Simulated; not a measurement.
# S4Ga2Ag2, PBE: a self-consistent calculation at fixed positions

Program: an electronic-structure code (development build), plane waves with its own PAW datasets. The cell matches entry 1509349 of the Crystallography Open Database, at 0.985 times its volume per atom.

## Input

Lengths are in Å, energies in eV and positions fractional. Keys for the starting density, mixing and convergence are left out.

```yaml
crystal:
  lattice:
    - [3.995164, 3.986707, 0.0]
    - [3.995164, -3.986707, 0.0]
    - [3.846282, 0.0, -4.849327]
  atoms:
    - { symbol: S, position: [0.998, 0.68, 0.773] }
    - { symbol: S, position: [0.68, 0.998, 0.273] }
    - { symbol: Ga, position: [0.6173, 0.3747, 0.989] }
    - { symbol: Ga, position: [0.3747, 0.6173, 0.489] }
    - { symbol: S, position: [0.511, 0.275, 0.713] }
    - { symbol: S, position: [0.275, 0.511, 0.213] }
    - { symbol: Ag, position: [0.0947, 0.9053, 0.0] }
    - { symbol: Ag, position: [0.9053, 0.0947, 0.5] }
kpoints:
  mp_grid: { grid: [4, 4, 4], shift: [0.5, 0.5, 0.5] }
magnetization:
  spin_polarized: false
scf:
  occupations: { method: fermi_dirac }
  lower_state_search: "off"
hamiltonian:
  pseudopotentials: { kind: paw }
  xc: pbe
basis:
  ecutwfc: 420
```

## Result

- Free energy: -26358.7644 eV per cell, -3294.8456 eV per atom (its zero depends on the PAW datasets)
- Energy extrapolated to zero smearing: -26358.7644 eV per cell
- Valence electrons: 88
- k-points at the start of the run: 20
- Spin: not polarised

Electrons near each atom are the smooth valence density's integral over a sphere (radii in Å: S 1.32, Ga 1.40, Ag 1.40). The spheres may overlap, only waves up to 11 Å⁻¹ are summed, and the values aren't ionic charges.

| Atom | Electrons |
|---|---|
| S 1 | 5.58 |
| S 2 | 5.58 |
| Ga 3 | 12.53 |
| Ga 4 | 12.53 |
| S 5 | 5.52 |
| S 6 | 5.52 |
| Ag 7 | 18.19 |
| Ag 8 | 18.19 |

Long-wave Fourier components of the smooth valence density, as the integral over the cell of the density times exp(-iG·r), in electrons:

| h k l | d, Å | Re | Im |
|---|---|---|---|
| 0 1 0 | 4.924 | 8.19 | -0.42 |
| 1 0 0 | 4.924 | 8.19 | -0.42 |
| 0 1 1 | 4.832 | 0.31 | 1.95 |
| 1 0 1 | 4.832 | -0.31 | -1.95 |
| 1 -1 0 | 3.987 | 9.55 | 0.00 |
| 1 1 0 | 3.130 | 43.2 | 11.5 |
| 1 -1 1 | 3.080 | 11.6 | -41.6 |
| 1 -1 -1 | 3.080 | -11.6 | -41.6 |
| 1 1 2 | 3.037 | 45.5 | -7.18 |
| 0 1 -1 | 2.832 | -1.81 | 3.86 |
| 1 0 -1 | 2.832 | 1.81 | -3.86 |
| 0 2 1 | 2.821 | -0.75 | 31.0 |
| 2 0 1 | 2.821 | 0.75 | -31.0 |
| 0 1 2 | 2.779 | 7.05 | -0.62 |

This state isn't known to be the ground state.
